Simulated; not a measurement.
# Mo2Te2Zr2, PBE with spin-orbit coupling: a self-consistent calculation at fixed positions

Program: an electronic-structure code (development build), plane waves with its own PAW datasets. The cell is a known structure type with other elements put in, at an estimated volume. It was generated, and needn't be a real material.

## Input

Lengths are in Å, energies in eV and positions fractional. Keys for the starting density, mixing and convergence are left out.

```yaml
crystal:
  lattice:
    - [5.408028, 0.0, 0.0]
    - [0.0, 5.210817, 0.0]
    - [0.0, 0.0, 9.121199]
  atoms:
    - { symbol: Mo, position: [0.0, 0.0, 0.5498] }
    - { symbol: Mo, position: [0.5, 0.5, 0.4502] }
    - { symbol: Te, position: [0.0, 0.0, 0.0127] }
    - { symbol: Te, position: [0.5, 0.5, 0.9873] }
    - { symbol: Zr, position: [0.0, 0.5, 0.2725] }
    - { symbol: Zr, position: [0.5, 0.0, 0.7275] }
kpoints:
  mp_grid: { grid: [4, 4, 2], shift: [0.0, 0.5, 0.5] }
magnetization:
  noncollinear: true
  spin_orbit: true
scf:
  occupations: { method: fermi_dirac }
hamiltonian:
  pseudopotentials: { kind: paw_fr }
  xc: pbe
basis:
  ecutwfc: 420
```

## Result

- Free energy: -32237.3451 eV per cell, -5372.8909 eV per atom (its zero depends on the PAW datasets)
- Energy extrapolated to zero smearing: -32237.0780 eV per cell
- Valence electrons: 84
- k-points at the start of the run: 6
- Spin: spinor wavefunctions, with every site's spin moment under 0.01 μB

Electrons near each atom are the smooth valence density's integral over a sphere (radii in Å: Mo 1.40, Te 1.40, Zr 1.40). The spheres may overlap, only waves up to 11 Å⁻¹ are summed, and the values aren't ionic charges.

| Atom | Electrons |
|---|---|
| Mo 1 | 12.04 |
| Mo 2 | 12.04 |
| Te 3 | 13.89 |
| Te 4 | 13.89 |
| Zr 5 | 9.63 |
| Zr 6 | 9.63 |

Long-wave Fourier components of the smooth valence density, as its integral over the cell times exp(-iG·r), in electrons:

| h k l | d, Å | Re | Im |
|---|---|---|---|
| 0 0 1 | 9.121 | 1.94 | 0.00 |
| 1 0 1 | 4.652 | 0.00 | -12.1 |
| 1 0 -1 | 4.652 | 0.00 | 12.1 |
| 0 0 2 | 4.561 | 25.5 | 0.00 |
| 0 1 1 | 4.524 | 0.00 | 20.9 |
| 0 1 -1 | 4.524 | 0.00 | -20.9 |
| 1 1 0 | 3.752 | 26.2 | 0.00 |
| 1 -1 0 | 3.752 | 26.2 | 0.00 |
| 1 0 2 | 3.486 | 0.00 | -9.60 |
| 1 0 -2 | 3.486 | 0.00 | 9.60 |
| 1 1 1 | 3.470 | 6.38 | 0.00 |
| 1 1 -1 | 3.470 | 6.38 | 0.00 |
| 1 -1 1 | 3.470 | 6.38 | 0.00 |
| 1 -1 -1 | 3.470 | 6.38 | 0.00 |

A later search on this cell and these settings reached a state 145 meV per atom lower, so the state above isn't the ground state.
